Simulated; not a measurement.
# O3SrHf, r2SCAN: a self-consistent calculation at fixed positions

Program: an electronic-structure code (development build), plane waves with its own PAW datasets. The cell is disordered. It was generated, and needn't be a real material.

## Input

Lengths are in Å, energies in eV and positions fractional. Keys for the starting density, mixing and convergence are left out.

```yaml
crystal:
  lattice:
    - [4.101402, -0.368707, 0.021389]
    - [0.198301, 4.893976, 0.517108]
    - [0.199281, 0.222489, 3.589463]
  atoms:
    - { symbol: O, position: [0.915196, 0.376, 0.267549] }
    - { symbol: O, position: [0.04787, 0.515476, 0.627044] }
    - { symbol: O, position: [0.812256, 0.136726, 0.946637] }
    - { symbol: Sr, position: [0.29477, 0.080641, 0.547334] }
    - { symbol: Hf, position: [0.506113, 0.580806, 0.98421] }
kpoints:
  mp_grid: { grid: [5, 4, 5], shift: [0.5, 0.5, 0.0] }
magnetization:
  spin_polarized: false
scf:
  occupations: { method: fermi_dirac, width: 0.1331 }
  lower_state_search: "off"
hamiltonian:
  pseudopotentials: { kind: paw }
  xc: r2scan
basis:
  ecutwfc: 500
```

## Result

- Free energy: -20988.9904 eV per cell, -4197.7981 eV per atom (its zero depends on the PAW datasets)
- Energy extrapolated to zero smearing: -20988.9185 eV per cell
- Valence electrons: 54
- k-points at the start of the run: 50
- Spin: not polarised

Electrons near each atom are the smooth valence density's integral over a sphere (radii in Å: O 0.95, Sr 1.40, Hf 1.40). The spheres may overlap, only waves up to 11 Å⁻¹ are summed, and the values aren't ionic charges.

| Atom | Electrons |
|---|---|
| O 1 | 5.58 |
| O 2 | 5.59 |
| O 3 | 5.53 |
| Sr 4 | 8.29 |
| Hf 5 | 23.80 |

Long-wave Fourier components of the smooth valence density, as the integral over the cell of the density times exp(-iG·r), in electrons:

| h k l | d, Å | Re | Im |
|---|---|---|---|
| 0 1 0 | 4.847 | -18.3 | -0.23 |
| 1 0 0 | 4.105 | -10.9 | 0.68 |
| 0 0 1 | 3.543 | 14.2 | 3.86 |
| 1 -1 0 | 3.227 | 6.30 | 9.65 |
| 0 1 1 | 3.127 | -15.7 | 8.19 |
| 1 1 0 | 3.046 | 10.7 | -13.5 |
| 1 0 1 | 2.771 | -13.9 | 6.81 |
| 0 1 -1 | 2.652 | -9.17 | 6.07 |
| 1 0 -1 | 2.601 | -18.7 | 10.2 |
| 1 1 1 | 2.510 | 17.8 | -4.71 |
| 1 -1 -1 | 2.465 | 14.4 | 10.8 |
| 0 2 0 | 2.423 | 12.8 | -16.3 |
| 1 -1 1 | 2.313 | 12.6 | 13.4 |
| 0 2 1 | 2.182 | 9.90 | -8.79 |

This state isn't known to be the ground state.
